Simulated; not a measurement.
# SrAg4As2, r2SCAN: a self-consistent calculation at fixed positions

Program: an electronic-structure code (development build), plane waves with its own PAW datasets. The cell is a known structure type with other elements put in, then strained and with its atoms displaced. It was generated, and needn't be a real material.

## Input

Lengths are in Å, energies in eV and positions fractional. Keys for the starting density, mixing and convergence are left out.

```yaml
crystal:
  lattice:
    - [4.563004, 0.03558, -0.082109]
    - [-2.250689, 3.826789, 0.129705]
    - [-0.165053, -2.382891, 7.894941]
  atoms:
    - { symbol: Sr, position: [0.034, 0.98101, 0.995092] }
    - { symbol: Ag, position: [0.115553, 0.290963, 0.438] }
    - { symbol: Ag, position: [0.829929, 0.703822, 0.556937] }
    - { symbol: Ag, position: [0.490922, 0.945106, 0.33349] }
    - { symbol: Ag, position: [0.54649, 0.162771, 0.716353] }
    - { symbol: As, position: [0.272189, 0.531965, 0.766949] }
    - { symbol: As, position: [0.709955, 0.467166, 0.241561] }
kpoints:
  mp_grid: { grid: [5, 5, 3], shift: [0.0, 0.5, 0.5] }
magnetization:
  spin_polarized: false
scf:
  occupations: { method: methfessel_paxton, width: 0.0801 }
  lower_state_search: "off"
hamiltonian:
  pseudopotentials: { kind: paw }
  xc: r2scan
basis:
  ecutwfc: 500
```

## Result

- Free energy: -43701.7206 eV per cell, -6243.1029 eV per atom (its zero depends on the PAW datasets)
- Energy extrapolated to zero smearing: -43701.7205 eV per cell
- Valence electrons: 116
- k-points at the start of the run: 38
- Spin: not polarised

Electrons near each atom are the smooth valence density's integral over a sphere (radii in Å: Sr 1.40, Ag 1.40, As 1.40). The spheres may overlap, only waves up to 11 Å⁻¹ are summed, and the values aren't ionic charges.

| Atom | Electrons |
|---|---|
| Sr 1 | 8.05 |
| Ag 2 | 18.26 |
| Ag 3 | 18.21 |
| Ag 4 | 18.33 |
| Ag 5 | 18.22 |
| As 6 | 14.23 |
| As 7 | 14.29 |

Long-wave Fourier components of the smooth valence density, as its integral over the cell times exp(-iG·r), in electrons:

| h k l | d, Å | Re | Im |
|---|---|---|---|
| 0 0 1 | 7.944 | -34.9 | 1.67 |
| 0 0 2 | 3.972 | -16.4 | 9.13 |
| 1 0 0 | 3.893 | -9.40 | 5.00 |
| 1 -1 0 | 3.875 | -2.63 | -4.97 |
| 0 1 -1 | 3.765 | 1.33 | 5.19 |
| 1 0 -1 | 3.759 | -10.7 | -4.05 |
| 0 1 0 | 3.706 | -3.43 | -6.94 |
| 1 -1 1 | 3.642 | -2.27 | -2.10 |
| 1 -1 -1 | 3.343 | 0.17 | -4.70 |
| 1 0 1 | 3.281 | 7.63 | -6.08 |
| 0 1 -2 | 3.163 | -0.62 | 1.88 |
| 0 1 1 | 3.061 | 3.34 | -3.02 |
| 1 0 -2 | 3.054 | 18.8 | 1.58 |
| 1 -1 2 | 2.937 | 6.19 | -2.50 |

This state isn't known to be the ground state.
